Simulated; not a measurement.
# YPb3, PBE: a self-consistent calculation at fixed positions

Program: an electronic-structure code (development build), plane waves with its own PAW datasets. The cell is a known structure type with other elements put in, at an estimated volume. It was generated, and needn't be a real material.

## Input

Lengths are in Å, energies in eV and positions fractional. Keys for the starting density, mixing and convergence are left out.

```yaml
crystal:
  lattice:
    - [4.964091, 0.0, 0.0]
    - [0.0, 4.964091, 0.0]
    - [0.0, 0.0, 4.964091]
  atoms:
    - { symbol: "Y", position: [0.0, 0.0, 0.0] }
    - { symbol: Pb, position: [0.0, 0.5, 0.5] }
    - { symbol: Pb, position: [0.5, 0.0, 0.5] }
    - { symbol: Pb, position: [0.5, 0.5, 0.0] }
kpoints:
  mp_grid: { grid: [4, 4, 4], shift: [0.5, 0.5, 0.5] }
magnetization:
  spin_polarized: false
scf:
  occupations: { method: fermi_dirac }
  lower_state_search: "off"
hamiltonian:
  pseudopotentials: { kind: paw }
  xc: pbe
basis:
  ecutwfc: 420
```

## Result

- Free energy: -39569.1395 eV per cell, -9892.2849 eV per atom (its zero depends on the PAW datasets)
- Energy extrapolated to zero smearing: -39569.0931 eV per cell
- Valence electrons: 53
- k-points at the start of the run: 4
- Spin: not polarised

Electrons near each atom are the smooth valence density's integral over a sphere (radii in Å: Y 1.40, Pb 1.40). The spheres may overlap, only waves up to 11 Å⁻¹ are summed, and the values aren't ionic charges.

| Atom | Electrons |
|---|---|
| Y 1 | 8.75 |
| Pb 2 | 12.01 |
| Pb 3 | 12.01 |
| Pb 4 | 12.01 |

Long-wave Fourier components of the smooth valence density, as its integral over the cell times exp(-iG·r), in electrons:

| h k l | d, Å | Re | Im |
|---|---|---|---|
| 0 0 1 | 4.964 | -2.90 | 0.00 |
| 0 1 0 | 4.964 | -2.90 | 0.00 |
| 1 0 0 | 4.964 | -2.90 | 0.00 |
| 0 1 1 | 3.510 | -2.64 | 0.00 |
| 0 1 -1 | 3.510 | -2.64 | 0.00 |
| 1 0 1 | 3.510 | -2.64 | 0.00 |
| 1 0 -1 | 3.510 | -2.64 | 0.00 |
| 1 1 0 | 3.510 | -2.64 | 0.00 |
| 1 -1 0 | 3.510 | -2.64 | 0.00 |
| 1 1 1 | 2.866 | 26.2 | 0.00 |
| 1 1 -1 | 2.866 | 26.2 | 0.00 |
| 1 -1 1 | 2.866 | 26.2 | 0.00 |
| 1 -1 -1 | 2.866 | 26.2 | 0.00 |
| 0 0 2 | 2.482 | 21.9 | 0.00 |

This state isn't known to be the ground state.
